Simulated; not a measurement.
# Ir3PrB2, PBE: a self-consistent calculation at fixed positions

Program: an electronic-structure code (development build), plane waves with its own PAW datasets. The cell is a slab in vacuum. It was generated, and needn't be a real material.

## Input

Lengths are in Å, energies in eV and positions fractional. Keys for the starting density, mixing and convergence are left out.

```yaml
crystal:
  lattice:
    - [5.727114, 0.0, 0.0]
    - [2.743731, -4.774262, 0.0]
    - [0.0, 0.0, 13.119894]
  atoms:
    - { symbol: Ir, position: [0.534664, 0.475786, 0.186888], spin: 1.0 }
    - { symbol: Ir, position: [0.027809, 0.436315, 0.192132], spin: -1.0 }
    - { symbol: Ir, position: [0.539277, 0.038861, 0.183815], spin: 1.0 }
    - { symbol: Pr, position: [0.960661, 0.033632, 0.049459], spin: -2.0 }
    - { symbol: B, position: [0.304725, 0.351202, 0.055855] }
    - { symbol: B, position: [0.67124, 0.697465, 0.066306] }
kpoints:
  mp_grid: { grid: [4, 4, 1], shift: [0.0, 0.0, 0.0] }
magnetization:
  spin_polarized: true
scf:
  occupations: { method: fermi_dirac, width: 0.0297 }
hamiltonian:
  pseudopotentials: { kind: paw }
  xc: pbe
basis:
  ecutwfc: 420
```

## Result

- Free energy: -43046.2087 eV per cell, -7174.3681 eV per atom (its zero depends on the PAW datasets)
- Energy extrapolated to zero smearing: -43046.1918 eV per cell
- Valence electrons: 70
- k-points at the start of the run: 10
- Spin: collinear
- Total spin moment of the cell: about -2.0 μB

Electrons near each atom are the smooth valence density's integral over a sphere (radii in Å: Ir 1.40, Pr 1.40, B 1.15). The spheres may overlap, only waves up to 11 Å⁻¹ are summed, and the values aren't ionic charges. The spin moments are the program's own, from other spheres that don't overlap.

| Atom | Electrons | Spin moment, μB |
|---|---|---|
| Ir 1 | 15.89 | 0.07 |
| Ir 2 | 15.77 | 0.04 |
| Ir 3 | 15.99 | 0.05 |
| Pr 4 | 10.35 | -2.17 |
| B 5 | 2.39 | 0.03 |
| B 6 | 2.40 | 0.05 |

Long-wave Fourier components of the smooth valence density, as the integral over the cell of the density times exp(-iG·r), in electrons:

| h k l | d, Å | Re | Im |
|---|---|---|---|
| 0 0 1 | 13.120 | 35.8 | -51.7 |
| 0 0 2 | 6.560 | -19.7 | -41.6 |
| 1 0 0 | 4.965 | -6.33 | 6.05 |
| 1 1 0 | 4.857 | -5.61 | 3.06 |
| 0 1 0 | 4.774 | -6.23 | -12.2 |
| 1 0 1 | 4.644 | 4.95 | 13.0 |
| 1 0 -1 | 4.644 | -3.56 | -6.02 |
| 1 1 1 | 4.555 | 3.57 | 10.4 |
| 1 1 -1 | 4.555 | -0.85 | -7.05 |
| 0 1 1 | 4.486 | -8.19 | 4.28 |
| 0 1 -1 | 4.486 | 11.7 | -15.1 |
| 0 0 3 | 4.373 | -29.3 | 4.26 |
| 1 0 2 | 3.959 | 16.2 | 4.91 |
| 1 0 -2 | 3.959 | 8.22 | -6.86 |

This state isn't known to be the ground state. An open f shell has many self-consistent states, and a run often ends in a higher one.
